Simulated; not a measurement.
# DyGe2Pd2, r2SCAN: a self-consistent calculation at fixed positions

Program: an electronic-structure code (development build), plane waves with its own PAW datasets. The cell is a known structure type with other elements put in, at an estimated volume. It was generated, and needn't be a real material.

## Input

Lengths are in Å, energies in eV and positions fractional. Keys for the starting density, mixing and convergence are left out.

```yaml
crystal:
  lattice:
    - [0.0, 4.31906251, 0.0]
    - [4.31906251, 0.0, 0.0]
    - [2.15953076, 2.15953076, -5.04130838]
  atoms:
    - { symbol: Dy, position: [0.0, 0.0, 0.0] }
    - { symbol: Ge, position: [0.375, 0.375, 0.25] }
    - { symbol: Ge, position: [0.625, 0.625, 0.75] }
    - { symbol: Pd, position: [0.75, 0.25, 0.5] }
    - { symbol: Pd, position: [0.25, 0.75, 0.5] }
kpoints:
  mp_grid: { grid: [5, 5, 4], shift: [0.0, 0.0, 0.5] }
magnetization:
  spin_polarized: false
scf:
  occupations: { method: fermi_dirac, width: 0.01 }
hamiltonian:
  pseudopotentials: { kind: paw }
  xc: r2scan
basis:
  ecutwfc: 500
```

## Result

- Free energy: -33194.6083 eV per cell, -6638.9217 eV per atom (its zero depends on the PAW datasets)
- Energy extrapolated to zero smearing: -33194.6039 eV per cell
- Valence electrons: 84
- k-points at the start of the run: 50 (the crystal's symmetry wasn't imposed)
- Spin: not polarised

Electrons near each atom are the smooth valence density's integral over a sphere (radii in Å: Dy 1.40, Ge 1.40, Pd 1.40). The spheres may overlap, only waves up to 11 Å⁻¹ are summed, and the values aren't ionic charges.

| Atom | Electrons |
|---|---|
| Dy 1 | 17.73 |
| Ge 2 | 13.23 |
| Ge 3 | 13.23 |
| Pd 4 | 17.51 |
| Pd 5 | 17.51 |

Long-wave Fourier components of the smooth valence density, as its integral over the cell times exp(-iG·r), in electrons:

| h k l | d, Å | Re | Im |
|---|---|---|---|
| 0 0 1 | 5.041 | -14.2 | 0.00 |
| 0 1 0 | 3.970 | -0.83 | 0.00 |
| 1 0 0 | 3.970 | -0.83 | 0.00 |
| 0 1 1 | 3.970 | -0.83 | 0.00 |
| 1 0 1 | 3.970 | -0.83 | 0.00 |
| 1 -1 0 | 3.054 | 8.57 | 0.00 |
| 1 1 1 | 3.054 | 8.57 | 0.00 |
| 0 1 -1 | 2.652 | 24.1 | 0.00 |
| 1 0 -1 | 2.652 | 24.1 | 0.00 |
| 0 1 2 | 2.652 | 24.1 | 0.00 |
| 1 0 2 | 2.652 | 24.1 | 0.00 |
| 1 1 0 | 2.612 | 32.0 | 0.00 |
| 1 -1 1 | 2.612 | 31.9 | 0.00 |
| 1 -1 -1 | 2.612 | 31.9 | 0.00 |

This state isn't known to be the ground state.
